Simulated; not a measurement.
# O4Ba2Mn, PBE +U with spin-orbit coupling: a self-consistent calculation at fixed positions

Program: an electronic-structure code (development build), plane waves with its own PAW datasets. The cell is a known structure type with other elements put in, at an estimated volume. It was generated, and needn't be a real material.

## Input

Lengths are in Å, energies in eV and positions fractional. Keys for the starting density, mixing and convergence are left out.

```yaml
crystal:
  lattice:
    - [0.0, 4.203807, 0.0]
    - [4.203807, 0.0, 0.0]
    - [2.101903, 2.101903, -6.79238]
  atoms:
    - { symbol: O, position: [0.172, 0.172, 0.656] }
    - { symbol: O, position: [0.828, 0.828, 0.344] }
    - { symbol: Ba, position: [0.3524, 0.3524, 0.2952] }
    - { symbol: Ba, position: [0.6476, 0.6476, 0.7048] }
    - { symbol: Mn, position: [0.0, 0.0, 0.0], spin: 4.5, spin_axis: [0.28349, 0.28349, -0.91611] }
    - { symbol: O, position: [0.5, 0.0, 0.0] }
    - { symbol: O, position: [0.0, 0.5, 0.0] }
kpoints:
  mp_grid: { grid: [5, 5, 3], shift: [0.5, 0.5, 0.5] }
magnetization:
  noncollinear: true
  spin_orbit: true
scf:
  occupations: { method: fermi_dirac, width: 0.0562 }
hamiltonian:
  pseudopotentials: { kind: paw_fr }
  xc: pbe
  hubbard:
    projectors: all-electron-ortho-atomic
    sites: [{ species: Mn, l: d, u: 7.76, j: 0.94 }]
basis:
  ecutwfc: 420
```

## Result

- Free energy: -18079.4352 eV per cell, -2582.7765 eV per atom (its zero depends on the PAW datasets)
- Energy extrapolated to zero smearing: -18079.4120 eV per cell
- Valence electrons: 59
- k-points at the start of the run: 24
- Spin: spinor wavefunctions
- Total spin moment of the cell: about (2.1, 2.1, -0.1) μB

Electrons near each atom are the smooth valence density's integral over a sphere (radii in Å: O 0.95, Ba 1.40, Mn 1.40). The spheres may overlap, only waves up to 11 Å⁻¹ are summed, and the values aren't ionic charges. The spin moments are the program's own, under a smooth weight round each atom that overlaps its neighbours', so an atom can show some of a neighbour's spin and they needn't add up to the total.

| Atom | Electrons | Spin moment (x, y, z), μB |
|---|---|---|
| O 1 | 5.51 | -0.22, -0.22, 0.01 |
| O 2 | 5.51 | -0.22, -0.22, 0.01 |
| Ba 3 | 7.40 | -0.01, -0.01, 0.00 |
| Ba 4 | 7.40 | -0.01, -0.01, 0.00 |
| Mn 5 | 14.13 | 2.83, 2.83, -0.07 |
| O 6 | 5.56 | -0.09, -0.09, 0.00 |
| O 7 | 5.56 | -0.09, -0.09, 0.00 |

Eigenvalues of the Hubbard occupation matrices (spin and orbital together):

- Mn 5 3d: 0.03 0.03 0.04 0.09 0.12 0.86 0.90 1.00 1.00 1.00

Long-wave Fourier components of the smooth valence density, as its integral over the cell times exp(-iG·r), in electrons:

| h k l | d, Å | Re | Im |
|---|---|---|---|
| 0 0 1 | 6.792 | 14.3 | 0.00 |
| 0 1 0 | 4.016 | 10.3 | 0.00 |
| 1 0 0 | 4.016 | 10.3 | 0.00 |
| 0 1 1 | 4.016 | 10.3 | 0.00 |
| 1 0 1 | 4.016 | 10.3 | 0.00 |
| 0 0 2 | 3.396 | 9.68 | 0.00 |
| 0 1 -1 | 3.081 | 7.93 | 0.00 |
| 1 0 -1 | 3.081 | 7.93 | 0.00 |
| 0 1 2 | 3.081 | 7.93 | 0.00 |
| 1 0 2 | 3.081 | 7.93 | 0.00 |
| 1 -1 0 | 2.973 | 17.0 | 0.00 |
| 1 1 1 | 2.973 | 17.0 | 0.00 |
| 1 1 0 | 2.723 | -5.09 | 0.00 |
| 1 -1 1 | 2.723 | -5.09 | 0.00 |

This state isn't known to be the ground state.
